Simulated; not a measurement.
# WCu2Se4, PBE: a self-consistent calculation at fixed positions

Program: an electronic-structure code (development build), plane waves with its own PAW datasets. The cell is a known structure type with other elements put in, then strained and with its atoms displaced. It was generated, and needn't be a real material.

## Input

Lengths are in Å, energies in eV and positions fractional. Keys for the starting density, mixing and convergence are left out.

```yaml
crystal:
  lattice:
    - [8.7e-05, 5.517963, 4.4e-05]
    - [5.517963, 8.7e-05, -0.000343]
    - [2.759342, 2.758984, -5.102918]
  atoms:
    - { symbol: W, position: [0.995573, 0.005735, 0.997949] }
    - { symbol: Cu, position: [0.024315, 0.513502, 0.980004] }
    - { symbol: Cu, position: [0.515147, 0.998244, 0.986188] }
    - { symbol: Se, position: [0.353392, 0.356264, 0.770338] }
    - { symbol: Se, position: [0.643962, 0.117478, 0.243327] }
    - { symbol: Se, position: [0.87819, 0.890146, 0.757418] }
    - { symbol: Se, position: [0.121388, 0.654575, 0.219864] }
kpoints:
  mp_grid: { grid: [4, 4, 4], shift: [0.0, 0.0, 0.5] }
magnetization:
  spin_polarized: false
scf:
  occupations: { method: fermi_dirac }
  lower_state_search: "off"
hamiltonian:
  pseudopotentials: { kind: paw }
  xc: pbe
basis:
  ecutwfc: 420
```

## Result

- Free energy: -45511.2758 eV per cell, -6501.6108 eV per atom (its zero depends on the PAW datasets)
- Energy extrapolated to zero smearing: -45511.2749 eV per cell
- Valence electrons: 116
- k-points at the start of the run: 32
- Spin: not polarised

Electrons near each atom are the smooth valence density's integral over a sphere (radii in Å: W 1.40, Cu 1.40, Se 1.40). The spheres may overlap, only waves up to 11 Å⁻¹ are summed, and the values aren't ionic charges.

| Atom | Electrons |
|---|---|
| W 1 | 13.36 |
| Cu 2 | 19.19 |
| Cu 3 | 19.18 |
| Se 4 | 15.58 |
| Se 5 | 15.42 |
| Se 6 | 15.55 |
| Se 7 | 15.58 |

Long-wave Fourier components of the smooth valence density, as its integral over the cell times exp(-iG·r), in electrons:

| h k l | d, Å | Re | Im |
|---|---|---|---|
| 0 0 1 | 5.103 | 50.4 | 3.90 |
| 0 1 1 | 4.854 | 12.8 | 1.10 |
| 1 0 0 | 4.854 | 13.5 | -0.78 |
| 1 0 1 | 4.854 | 14.3 | -1.75 |
| 0 1 0 | 4.854 | 15.1 | 1.29 |
| 1 1 1 | 3.902 | -22.3 | 2.20 |
| 1 -1 0 | 3.902 | -22.2 | 4.05 |
| 1 1 2 | 3.100 | -21.7 | -45.3 |
| 1 -1 -1 | 3.100 | -20.5 | -37.9 |
| 1 1 0 | 3.099 | -20.4 | 48.5 |
| 1 -1 1 | 3.099 | -23.9 | 43.4 |
| 0 1 2 | 2.896 | 7.01 | 1.15 |
| 1 0 -1 | 2.896 | 5.22 | -3.28 |
| 1 0 2 | 2.896 | 4.40 | -3.21 |

This state isn't known to be the ground state.
